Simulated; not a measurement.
# La3Tb3, r2SCAN: a self-consistent calculation at fixed positions

Program: an electronic-structure code (development build), plane waves with its own PAW datasets. The cell is a known structure type with other elements put in, at an estimated volume. It was generated, and needn't be a real material.

## Input

Lengths are in Å, energies in eV and positions fractional. Keys for the starting density, mixing and convergence are left out.

```yaml
crystal:
  lattice:
    - [2.15847969, 3.73861541, 0.0]
    - [-4.31697918, 0.0, 0.0]
    - [0.0, 0.0, 11.8627961]
  atoms:
    - { symbol: La, position: [0.00143, 0.99976, 0.43596] }
    - { symbol: La, position: [0.00024, 0.00167, 0.76929] }
    - { symbol: La, position: [0.99833, 0.99858, 0.10263] }
    - { symbol: Tb, position: [0.66982, 0.33569, 0.60215], spin: 6.0 }
    - { symbol: Tb, position: [0.66431, 0.33413, 0.93549], spin: -6.0 }
    - { symbol: Tb, position: [0.66587, 0.33018, 0.26882], spin: 6.0 }
kpoints:
  mp_grid: { grid: [5, 5, 2], shift: [0.0, 0.0, 0.5] }
magnetization:
  spin_polarized: true
scf:
  occupations: { method: fermi_dirac }
hamiltonian:
  pseudopotentials: { kind: paw }
  xc: r2scan
basis:
  ecutwfc: 500
```

## Result

- Free energy: -48661.3867 eV per cell, -8110.2311 eV per atom (its zero depends on the PAW datasets)
- Energy extrapolated to zero smearing: -48661.2199 eV per cell
- Valence electrons: 90
- k-points at the start of the run: 25
- Spin: collinear
- Total spin moment of the cell: about 6.5 μB

Electrons near each atom are the smooth valence density's integral over a sphere (radii in Å: La 1.40, Tb 1.40). The spheres may overlap, only waves up to 11 Å⁻¹ are summed, and the values aren't ionic charges. The spin moments are the program's own, from other spheres that don't overlap.

| Atom | Electrons | Spin moment, μB |
|---|---|---|
| La 1 | 8.41 | 0.19 |
| La 2 | 8.41 | -0.04 |
| La 3 | 8.41 | -0.04 |
| Tb 4 | 16.90 | 6.21 |
| Tb 5 | 16.91 | -6.29 |
| Tb 6 | 16.90 | 6.21 |

Long-wave Fourier components of the smooth valence density, as its integral over the cell times exp(-iG·r), in electrons:

| h k l | d, Å | Re | Im |
|---|---|---|---|
| 0 0 3 | 3.954 | 8.08 | 22.3 |
| 0 1 0 | 3.739 | -3.67 | -34.5 |
| 1 0 0 | 3.739 | -3.67 | 34.5 |
| 1 -1 0 | 3.739 | -3.67 | -34.5 |
| 0 1 1 | 3.566 | -0.07 | -0.35 |
| 0 1 -1 | 3.566 | 0.16 | 0.34 |
| 1 0 1 | 3.566 | -0.37 | 0.02 |
| 1 0 -1 | 3.566 | -0.28 | -0.23 |
| 1 -1 1 | 3.566 | 0.33 | 0.12 |
| 1 -1 -1 | 3.566 | 0.20 | -0.31 |
| 0 1 2 | 3.163 | -0.13 | 0.38 |
| 0 1 -2 | 3.163 | -0.41 | 0.05 |
| 1 0 2 | 3.163 | 0.26 | -0.32 |
| 1 0 -2 | 3.163 | -0.24 | 0.31 |

This state isn't known to be the ground state. An open f shell has many self-consistent states, and a run often ends in a higher one.
